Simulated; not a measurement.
# V2F6, PBE: a self-consistent calculation at fixed positions

Program: an electronic-structure code (development build), plane waves with its own PAW datasets. The cell is a known structure type with other elements put in, at an estimated volume. It was generated, and needn't be a real material.

## Input

Lengths are in Å, energies in eV and positions fractional. Keys for the starting density, mixing and convergence are left out.

```yaml
crystal:
  lattice:
    - [0.0, 3.8350955, 3.8350955]
    - [3.8350955, 0.0, 3.8350955]
    - [3.8350955, 3.8350955, 0.0]
  atoms:
    - { symbol: V, position: [0.0, 0.0, 0.0], spin: 2, spin_axis: [0.70711, 0.70711, 0.0] }
    - { symbol: V, position: [0.5, 0.5, 0.5], spin: -2, spin_axis: [0.70711, 0.70711, 0.0] }
    - { symbol: F, position: [0.724, 0.276, 0.276] }
    - { symbol: F, position: [0.276, 0.724, 0.276] }
    - { symbol: F, position: [0.276, 0.724, 0.724] }
    - { symbol: F, position: [0.724, 0.276, 0.724] }
    - { symbol: F, position: [0.276, 0.276, 0.724] }
    - { symbol: F, position: [0.724, 0.724, 0.276] }
kpoints:
  mp_grid: { grid: [4, 4, 4], shift: [0.0, 0.0, 0.0] }
magnetization:
  noncollinear: true
  spin_orbit: false
scf:
  occupations: { method: fermi_dirac, width: 0.0244 }
hamiltonian:
  pseudopotentials: { kind: paw }
  xc: pbe
basis:
  ecutwfc: 420
```

## Result

- Free energy: -10678.4940 eV per cell, -1334.8118 eV per atom (its zero depends on the PAW datasets)
- Energy extrapolated to zero smearing: -10678.4883 eV per cell
- Valence electrons: 68
- k-points at the start of the run: 8
- Spin: spinor wavefunctions
- Total spin moment of the cell: about (1.4, 1.4, 0.0) μB

Electrons near each atom are the smooth valence density's integral over a sphere (radii in Å: V 1.40, F 0.96). The spheres may overlap, only waves up to 11 Å⁻¹ are summed, and the values aren't ionic charges. The spin moments are the program's own, under a smooth weight round each atom that overlaps its neighbours', so an atom can show some of a neighbour's spin and they needn't add up to the total.

| Atom | Electrons | Spin moment (x, y, z), μB |
|---|---|---|
| V 1 | 11.98 | 1.61, 1.61, 0.00 |
| V 2 | 16.24 | -0.45, -0.45, 0.00 |
| F 3 | 6.81 | 0.00, 0.00, 0.00 |
| F 4 | 6.81 | 0.00, 0.00, 0.00 |
| F 5 | 6.81 | 0.00, 0.00, 0.00 |
| F 6 | 6.81 | 0.00, 0.00, 0.00 |
| F 7 | 6.81 | 0.00, 0.00, 0.00 |
| F 8 | 6.81 | 0.00, 0.00, 0.00 |

Long-wave Fourier components of the smooth valence density, as the integral over the cell of the density times exp(-iG·r), in electrons:

| h k l | d, Å | Re | Im |
|---|---|---|---|
| 1 1 1 | 4.428 | -6.04 | 0.00 |
| 0 1 0 | 4.428 | -6.04 | 0.00 |
| 1 0 0 | 4.428 | -6.04 | 0.00 |
| 0 0 1 | 4.428 | -6.04 | 0.00 |
| 0 1 1 | 3.835 | 31.6 | 0.00 |
| 1 0 1 | 3.835 | 31.6 | 0.00 |
| 1 1 0 | 3.835 | 31.6 | 0.00 |
| 0 1 -1 | 2.712 | 6.10 | 0.00 |
| 1 0 -1 | 2.712 | 6.10 | 0.00 |
| 1 1 2 | 2.712 | 6.10 | 0.00 |
| 1 2 1 | 2.712 | 6.10 | 0.00 |
| 1 -1 0 | 2.712 | 6.10 | 0.00 |
| 2 1 1 | 2.712 | 6.10 | 0.00 |
| 0 1 2 | 2.313 | 1.51 | 0.00 |

This state isn't known to be the ground state.
